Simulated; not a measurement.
# Te2Ce2, a composed functional: a self-consistent calculation at fixed positions

Program: an electronic-structure code (development build), plane waves with its own PAW datasets. The cell is a known structure type with other elements put in, then strained and with its atoms displaced. It was generated, and needn't be a real material.

## Input

Lengths are in Å, energies in eV and positions fractional. Keys for the starting density, mixing and convergence are left out.

```yaml
crystal:
  lattice:
    - [4.389198, -0.042851, 0.052259]
    - [-2.231709, 3.82062, -0.014833]
    - [0.085632, 0.021375, 6.925056]
  atoms:
    - { symbol: Te, position: [0.984061, 0.964128, 0.025227] }
    - { symbol: Te, position: [0.934672, 0.944585, 0.467678] }
    - { symbol: Ce, position: [0.346854, 0.660697, 0.263117] }
    - { symbol: Ce, position: [0.646967, 0.316264, 0.748387] }
kpoints:
  mp_grid: { grid: [5, 5, 3], shift: [0.0, 0.0, 0.5] }
magnetization:
  spin_polarized: false
scf:
  occupations: { method: gaussian, width: 0.0115 }
  lower_state_search: "off"
hamiltonian:
  pseudopotentials: { kind: paw }
  xc: { exchange: { slater: 0.8, b88: 0.2 }, correlation: pbe }
basis:
  ecutwfc: 420
```

## Result

- Free energy: -26404.2621 eV per cell, -6601.0655 eV per atom (its zero depends on the PAW datasets)
- Energy extrapolated to zero smearing: -26404.2617 eV per cell
- Valence electrons: 56
- k-points at the start of the run: 38
- Spin: not polarised

Electrons near each atom are the smooth valence density's integral over a sphere (radii in Å: Te 1.40, Ce 1.40). The spheres may overlap, only waves up to 11 Å⁻¹ are summed, and the values aren't ionic charges.

| Atom | Electrons |
|---|---|
| Te 1 | 14.30 |
| Te 2 | 14.39 |
| Ce 3 | 9.55 |
| Ce 4 | 9.30 |

Long-wave Fourier components of the smooth valence density, as its integral over the cell times exp(-iG·r), in electrons:

| h k l | d, Å | Re | Im |
|---|---|---|---|
| 0 0 1 | 6.923 | -0.80 | -5.11 |
| 1 -1 0 | 3.832 | 16.8 | -0.33 |
| 0 1 0 | 3.799 | 15.5 | 6.00 |
| 1 0 0 | 3.768 | 13.8 | 5.38 |
| 0 0 2 | 3.462 | 8.42 | 1.70 |
| 1 -1 1 | 3.379 | 9.92 | -6.49 |
| 1 0 1 | 3.343 | -6.44 | -6.30 |
| 0 1 1 | 3.339 | 11.2 | -4.34 |
| 1 -1 -1 | 3.328 | -9.24 | 1.89 |
| 0 1 -1 | 3.321 | -9.70 | 1.34 |
| 1 0 -1 | 3.276 | 8.49 | 0.90 |
| 1 -1 2 | 2.592 | 17.0 | -0.06 |
| 1 0 2 | 2.580 | 17.9 | 3.85 |
| 0 1 2 | 2.567 | 16.4 | 4.82 |

This state isn't known to be the ground state.
